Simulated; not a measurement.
# O6CoReSr2, a composed functional: a self-consistent calculation at fixed positions

Program: an electronic-structure code (development build), plane waves with its own PAW datasets. The cell is strained, with displaced atoms. It was generated, and needn't be a real material.

## Input

Lengths are in Å, energies in eV and positions fractional. Keys for the starting density, mixing and convergence are left out.

```yaml
crystal:
  lattice:
    - [-0.038858, 5.497263, -0.012277]
    - [5.501097, -0.038858, -0.064509]
    - [2.777222, 2.737977, -3.954706]
  atoms:
    - { symbol: O, position: [0.211788, 0.314, 0.994988] }
    - { symbol: O, position: [0.284812, 0.777825, 0.005644] }
    - { symbol: O, position: [0.765599, 0.728941, 0.996082] }
    - { symbol: O, position: [0.695056, 0.230284, 0.017174] }
    - { symbol: Co, position: [0.0069, 0.998961, 0.004884] }
    - { symbol: Re, position: [0.52207, 0.478038, 0.000475] }
    - { symbol: Sr, position: [0.774951, 0.249845, 0.486946] }
    - { symbol: Sr, position: [0.241767, 0.77164, 0.501125] }
    - { symbol: O, position: [0.248539, 0.26838, 0.490848] }
    - { symbol: O, position: [0.731191, 0.737587, 0.504089] }
kpoints:
  mp_grid: { grid: [4, 4, 5], shift: [0.0, 0.5, 0.5] }
magnetization:
  spin_polarized: false
scf:
  occupations: { method: cold, width: 0.1129 }
  lower_state_search: "off"
hamiltonian:
  pseudopotentials: { kind: paw }
  xc:
    exchange: { pbe: { weight: 1.0, kappa: 0.764, mu: 0.1925 } }
    correlation: { pbe: { weight: 1.0, beta: 0.0339 } }
basis:
  ecutwfc: 420
```

## Result

- Free energy: -26465.9924 eV per cell, -2646.5992 eV per atom (its zero depends on the PAW datasets)
- Energy extrapolated to zero smearing: -26465.9888 eV per cell
- Valence electrons: 88
- k-points at the start of the run: 40
- Spin: not polarised

Electrons near each atom are the smooth valence density's integral over a sphere (radii in Å: O 0.95, Co 1.39, Re 1.40, Sr 1.40). The spheres may overlap, only waves up to 11 Å⁻¹ are summed, and the values aren't ionic charges.

| Atom | Electrons |
|---|---|
| O 1 | 5.75 |
| O 2 | 5.69 |
| O 3 | 5.76 |
| O 4 | 5.96 |
| Co 5 | 17.11 |
| Re 6 | 15.18 |
| Sr 7 | 8.09 |
| Sr 8 | 8.10 |
| O 9 | 5.73 |
| O 10 | 5.73 |

Long-wave Fourier components of the smooth valence density, as its integral over the cell times exp(-iG·r), in electrons:

| h k l | d, Å | Re | Im |
|---|---|---|---|
| 0 1 1 | 4.551 | 1.18 | -1.46 |
| 1 0 1 | 4.509 | 2.25 | 0.54 |
| 1 0 0 | 4.489 | 3.37 | 0.53 |
| 0 1 0 | 4.452 | 2.42 | -0.96 |
| 1 -1 0 | 3.916 | 20.8 | -1.76 |
| 0 0 1 | 3.916 | 22.1 | -1.52 |
| 1 1 1 | 3.861 | 21.1 | 0.64 |
| 1 -1 -1 | 2.788 | 18.2 | -3.00 |
| 1 1 2 | 2.777 | 18.7 | -3.09 |
| 1 -1 1 | 2.750 | 17.8 | -1.76 |
| 0 2 1 | 2.750 | 20.3 | 3.60 |
| 2 0 1 | 2.748 | 20.2 | -4.54 |
| 1 1 0 | 2.722 | 18.2 | -1.01 |
| 0 1 2 | 2.380 | 4.48 | -1.39 |

This state isn't known to be the ground state.
